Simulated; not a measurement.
# SMg, r2SCAN: a self-consistent calculation at fixed positions

Program: an electronic-structure code (development build), plane waves with its own PAW datasets. The cell is strained, with displaced atoms. It was generated, and needn't be a real material.

## Input

Lengths are in Å, energies in eV and positions fractional. Keys for the starting density, mixing and convergence are left out.

```yaml
crystal:
  lattice:
    - [-0.044475, 2.725332, 2.688263]
    - [2.665777, 0.014974, 2.628814]
    - [2.669161, 2.669267, 0.01159]
  atoms:
    - { symbol: S, position: [0.521625, 0.490038, 0.481939] }
    - { symbol: Mg, position: [0.996319, 0.013489, 0.980076] }
kpoints:
  mp_grid: { grid: [6, 6, 6], shift: [0.0, 0.0, 0.0] }
magnetization:
  spin_polarized: false
scf:
  occupations: { method: fermi_dirac, width: 0.053 }
  lower_state_search: "off"
hamiltonian:
  pseudopotentials: { kind: paw }
  xc: r2scan
basis:
  ecutwfc: 500
```

## Result

- Free energy: -2835.4980 eV per cell, -1417.7490 eV per atom (its zero depends on the PAW datasets)
- Energy extrapolated to zero smearing: -2835.4980 eV per cell
- Valence electrons: 16
- k-points at the start of the run: 112
- Spin: not polarised

Electrons near each atom are the smooth valence density's integral over a sphere (radii in Å: S 1.32, Mg 1.40). The spheres may overlap, only waves up to 11 Å⁻¹ are summed, and the values aren't ionic charges.

| Atom | Electrons |
|---|---|
| S 1 | 5.44 |
| Mg 2 | 8.82 |

Long-wave Fourier components of the smooth valence density, as its integral over the cell times exp(-iG·r), in electrons:

| h k l | d, Å | Re | Im |
|---|---|---|---|
| 1 0 0 | 3.153 | 4.26 | 0.59 |
| 1 1 1 | 3.084 | 4.27 | 0.34 |
| 0 0 1 | 3.066 | 4.26 | 0.57 |
| 0 1 0 | 3.061 | 4.28 | -0.80 |
| 0 1 1 | 2.689 | 8.82 | 0.64 |
| 1 0 1 | 2.689 | 8.78 | 0.95 |
| 1 1 0 | 2.652 | 8.72 | -0.56 |
| 1 -1 0 | 1.916 | 6.16 | 0.49 |
| 2 1 1 | 1.913 | 6.16 | 0.43 |
| 1 0 -1 | 1.905 | 6.11 | -0.71 |
| 1 1 2 | 1.887 | 5.99 | 1.13 |
| 1 2 1 | 1.872 | 6.03 | -0.07 |
| 0 1 -1 | 1.864 | 5.88 | -1.18 |
| 2 0 1 | 1.641 | 4.84 | 0.88 |

This state isn't known to be the ground state.
